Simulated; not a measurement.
# Ga2Se4Cd, a composed functional: a self-consistent calculation at fixed positions

Program: an electronic-structure code (development build), plane waves with its own PAW datasets. The cell is strained, with displaced atoms. It was generated, and needn't be a real material.

## Input

Lengths are in Å, energies in eV and positions fractional. Keys for the starting density, mixing and convergence are left out.

```yaml
crystal:
  lattice:
    - [0.001765, 5.26347, 0.006189]
    - [5.078026, 0.001765, -0.155995]
    - [2.690791, 2.62663, -5.194359]
  atoms:
    - { symbol: Ga, position: [0.795013, 0.227327, 0.494569] }
    - { symbol: Se, position: [0.368092, 0.414819, 0.733127] }
    - { symbol: Se, position: [0.548696, 0.083662, 0.289925] }
    - { symbol: Se, position: [0.897588, 0.853155, 0.682347] }
    - { symbol: Se, position: [0.139095, 0.652121, 0.256511] }
    - { symbol: Ga, position: [0.499706, 0.523421, 0.982359] }
    - { symbol: Cd, position: [0.999486, 0.999888, 0.021922] }
kpoints:
  mp_grid: { grid: [4, 4, 4], shift: [0.5, 0.5, 0.5] }
magnetization:
  spin_polarized: false
scf:
  occupations: { method: fermi_dirac }
  lower_state_search: "off"
hamiltonian:
  pseudopotentials: { kind: paw }
  xc: { exchange: r2scan, correlation: pbe }
basis:
  ecutwfc: 500
```

## Result

- Free energy: -37757.8629 eV per cell, -5393.9804 eV per atom (its zero depends on the PAW datasets)
- Energy extrapolated to zero smearing: -37757.8629 eV per cell
- Valence electrons: 110
- k-points at the start of the run: 32
- Spin: not polarised

Electrons near each atom are the smooth valence density's integral over a sphere (radii in Å: Ga 1.40, Se 1.40, Cd 1.40). The spheres may overlap, only waves up to 11 Å⁻¹ are summed, and the values aren't ionic charges.

| Atom | Electrons |
|---|---|
| Ga 1 | 12.78 |
| Se 2 | 15.45 |
| Se 3 | 15.29 |
| Se 4 | 15.72 |
| Se 5 | 15.72 |
| Ga 6 | 12.68 |
| Cd 7 | 19.41 |

Long-wave Fourier components of the smooth valence density, as its integral over the cell times exp(-iG·r), in electrons:

| h k l | d, Å | Re | Im |
|---|---|---|---|
| 0 0 1 | 5.112 | 5.71 | -2.33 |
| 1 0 0 | 4.684 | 6.22 | 2.31 |
| 1 0 1 | 4.675 | -1.45 | -12.2 |
| 0 1 1 | 4.656 | 0.51 | -1.34 |
| 0 1 0 | 4.438 | 7.67 | -1.03 |
| 1 1 1 | 3.653 | 14.1 | -2.93 |
| 1 -1 0 | 3.651 | 15.1 | 2.12 |
| 1 -1 -1 | 3.036 | 32.0 | -42.0 |
| 1 1 2 | 3.033 | 38.4 | -43.1 |
| 1 1 0 | 2.916 | 28.6 | 37.2 |
| 0 1 2 | 2.911 | 15.6 | -16.2 |
| 1 -1 1 | 2.910 | 24.0 | 39.0 |
| 1 0 -1 | 2.864 | 3.91 | -11.4 |
| 1 0 2 | 2.858 | 11.6 | 2.57 |

This state isn't known to be the ground state.
